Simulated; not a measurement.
# RbBr, r2SCAN: a self-consistent calculation at fixed positions

Program: an electronic-structure code (development build), plane waves with its own PAW datasets. The cell is a known structure type with other elements put in, then strained and with its atoms displaced. It was generated, and needn't be a real material.

## Input

Lengths are in Å, energies in eV and positions fractional. Keys for the starting density, mixing and convergence are left out.

```yaml
crystal:
  lattice:
    - [0.037271, 3.223525, 3.201731]
    - [3.259402, -0.018202, 3.257204]
    - [3.265825, 3.285421, -0.024625]
  atoms:
    - { symbol: Rb, position: [0.990891, 0.996075, 0.011049] }
    - { symbol: Br, position: [0.506638, 0.48895, 0.521117] }
kpoints:
  mp_grid: { grid: [5, 5, 5], shift: [0.5, 0.0, 0.5] }
magnetization:
  spin_polarized: false
scf:
  occupations: { method: fermi_dirac }
  lower_state_search: "off"
hamiltonian:
  pseudopotentials: { kind: paw }
  xc: r2scan
basis:
  ecutwfc: 500
```

## Result

- Free energy: -6074.6616 eV per cell, -3037.3308 eV per atom (its zero depends on the PAW datasets)
- Energy extrapolated to zero smearing: -6074.6616 eV per cell
- Valence electrons: 16
- k-points at the start of the run: 63
- Spin: not polarised

Electrons near each atom are the smooth valence density's integral over a sphere (radii in Å: Rb 1.40, Br 1.40). The spheres may overlap, only waves up to 11 Å⁻¹ are summed, and the values aren't ionic charges.

| Atom | Electrons |
|---|---|
| Rb 1 | 7.50 |
| Br 2 | 6.17 |

Long-wave Fourier components of the smooth valence density, as its integral over the cell times exp(-iG·r), in electrons:

| h k l | d, Å | Re | Im |
|---|---|---|---|
| 0 0 1 | 3.788 | 1.23 | 0.18 |
| 0 1 0 | 3.778 | 1.22 | -0.15 |
| 1 1 1 | 3.750 | 1.23 | 0.49 |
| 1 0 0 | 3.693 | 1.22 | 0.47 |
| 1 0 1 | 3.263 | 7.98 | -0.65 |
| 0 1 1 | 3.244 | 7.96 | -0.42 |
| 1 1 0 | 3.241 | 7.94 | 0.47 |
| 0 1 -1 | 2.328 | 4.17 | 0.56 |
| 1 1 2 | 2.316 | 4.10 | -0.50 |
| 1 2 1 | 2.304 | 4.09 | 0.05 |
| 1 -1 0 | 2.285 | 3.99 | -0.07 |
| 1 0 -1 | 2.281 | 3.95 | 0.45 |
| 2 1 1 | 2.271 | 3.91 | -0.02 |
| 1 0 2 | 1.984 | 1.15 | 0.07 |

This state isn't known to be the ground state.
